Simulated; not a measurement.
# Eu2Se2, a composed functional: a self-consistent calculation at fixed positions

Program: an electronic-structure code (development build), plane waves with its own PAW datasets. The cell is disordered. It was generated, and needn't be a real material.

## Input

Lengths are in Å, energies in eV and positions fractional. Keys for the starting density, mixing and convergence are left out.

```yaml
crystal:
  lattice:
    - [5.413504, -0.449185, 1.116824]
    - [1.186548, 3.983809, -0.826529]
    - [0.041489, -0.011715, 5.435993]
  atoms:
    - { symbol: Eu, position: [0.598908, 0.058465, 0.580999] }
    - { symbol: Eu, position: [0.097229, 0.15471, 0.115233] }
    - { symbol: Se, position: [0.877932, 0.549006, 0.795579] }
    - { symbol: Se, position: [0.182201, 0.737935, 0.482432] }
kpoints:
  mp_grid: { grid: [4, 5, 4], shift: [0.5, 0.0, 0.0] }
magnetization:
  spin_polarized: false
scf:
  occupations: { method: fermi_dirac, width: 0.1206 }
  lower_state_search: "off"
hamiltonian:
  pseudopotentials: { kind: paw }
  xc:
    exchange: { pbe: { weight: 1.0, kappa: 1.002, mu: 0.2789 } }
    correlation: pbesol
basis:
  ecutwfc: 420
```

## Result

- Free energy: -28712.7347 eV per cell, -7178.1837 eV per atom (its zero depends on the PAW datasets)
- Energy extrapolated to zero smearing: -28712.0489 eV per cell
- Valence electrons: 66
- k-points at the start of the run: 40
- Spin: not polarised

Electrons near each atom are the smooth valence density's integral over a sphere (radii in Å: Eu 1.40, Se 1.40). The spheres may overlap, only waves up to 11 Å⁻¹ are summed, and the values aren't ionic charges.

| Atom | Electrons |
|---|---|
| Eu 1 | 14.79 |
| Eu 2 | 14.77 |
| Se 3 | 15.11 |
| Se 4 | 15.16 |

Long-wave Fourier components of the smooth valence density, as its integral over the cell times exp(-iG·r), in electrons:

| h k l | d, Å | Re | Im |
|---|---|---|---|
| 1 0 0 | 5.306 | 15.9 | -2.88 |
| 0 0 1 | 5.166 | -11.5 | 9.39 |
| 1 0 1 | 4.267 | -4.66 | -0.31 |
| 0 1 0 | 4.067 | 4.85 | 2.40 |
| 0 1 -1 | 3.640 | -0.54 | -4.37 |
| 1 1 0 | 3.609 | -6.42 | -1.50 |
| 1 0 -1 | 3.314 | 27.4 | 5.41 |
| 1 1 -1 | 3.017 | -2.77 | -7.85 |
| 1 -1 1 | 2.986 | 33.5 | -12.9 |
| 1 -1 0 | 2.946 | -15.6 | -7.34 |
| 1 1 1 | 2.903 | -12.5 | -33.1 |
| 0 1 1 | 2.882 | -11.2 | -21.3 |
| 2 0 0 | 2.653 | -0.59 | -13.7 |
| 2 0 1 | 2.640 | -5.26 | 11.7 |

This state isn't known to be the ground state.
